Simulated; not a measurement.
# Sb4Mn3, PBE: a self-consistent calculation at fixed positions

Program: an electronic-structure code (development build), plane waves with its own PAW datasets. The cell is a crystal's, with a point defect. It was generated, and needn't be a real material.

## Input

Lengths are in Å, energies in eV and positions fractional. Keys for the starting density, mixing and convergence are left out.

```yaml
crystal:
  lattice:
    - [6.344652, 3.658922, 0.015679]
    - [-2.127054, 3.680001, -0.031849]
    - [0.032956, -0.031974, 5.853]
  atoms:
    - { symbol: Sb, position: [0.196061, 0.487379, 0.25374] }
    - { symbol: Sb, position: [0.676729, 0.952359, 0.189802] }
    - { symbol: Sb, position: [0.324336, 0.058275, 0.757338] }
    - { symbol: Sb, position: [0.876927, 0.530977, 0.772317] }
    - { symbol: Mn, position: [0.043716, 0.976936, 0.012666] }
    - { symbol: Mn, position: [0.503331, 0.574613, 0.062812] }
    - { symbol: Mn, position: [0.502341, 0.468907, 0.471172] }
kpoints:
  mp_grid: { grid: [3, 4, 3], shift: [0.5, 0.5, 0.5] }
magnetization:
  spin_polarized: false
scf:
  occupations: { method: fermi_dirac }
  lower_state_search: "off"
hamiltonian:
  pseudopotentials: { kind: paw }
  xc: pbe
basis:
  ecutwfc: 420
```

## Result

- Free energy: -37628.9357 eV per cell, -5375.5622 eV per atom (its zero depends on the PAW datasets)
- Energy extrapolated to zero smearing: -37628.7069 eV per cell
- Valence electrons: 105
- k-points at the start of the run: 18
- Spin: not polarised

Electrons near each atom are the smooth valence density's integral over a sphere (radii in Å: Sb 1.40, Mn 1.40). The spheres may overlap, only waves up to 11 Å⁻¹ are summed, and the values aren't ionic charges.

| Atom | Electrons |
|---|---|
| Sb 1 | 13.11 |
| Sb 2 | 13.25 |
| Sb 3 | 13.00 |
| Sb 4 | 12.92 |
| Mn 5 | 14.34 |
| Mn 6 | 14.77 |
| Mn 7 | 14.24 |

Long-wave Fourier components of the smooth valence density, as its integral over the cell times exp(-iG·r), in electrons:

| h k l | d, Å | Re | Im |
|---|---|---|---|
| 1 0 0 | 7.324 | -12.4 | -6.55 |
| 0 0 1 | 5.853 | 19.4 | -7.96 |
| 1 0 1 | 4.582 | 12.7 | 11.6 |
| 1 0 -1 | 4.563 | 10.9 | -8.74 |
| 0 1 0 | 4.250 | -11.8 | 5.56 |
| 1 -1 0 | 3.678 | 21.2 | -0.64 |
| 1 1 0 | 3.675 | 5.74 | -0.58 |
| 2 0 0 | 3.662 | 13.0 | -2.94 |
| 0 1 -1 | 3.464 | 10.2 | 3.97 |
| 0 1 1 | 3.415 | 20.6 | 15.4 |
| 1 -1 1 | 3.135 | 41.9 | -4.96 |
| 1 1 -1 | 3.127 | -18.5 | 4.43 |
| 2 0 1 | 3.110 | -23.0 | -6.50 |
| 2 0 -1 | 3.098 | 35.5 | -6.92 |

This state isn't known to be the ground state.
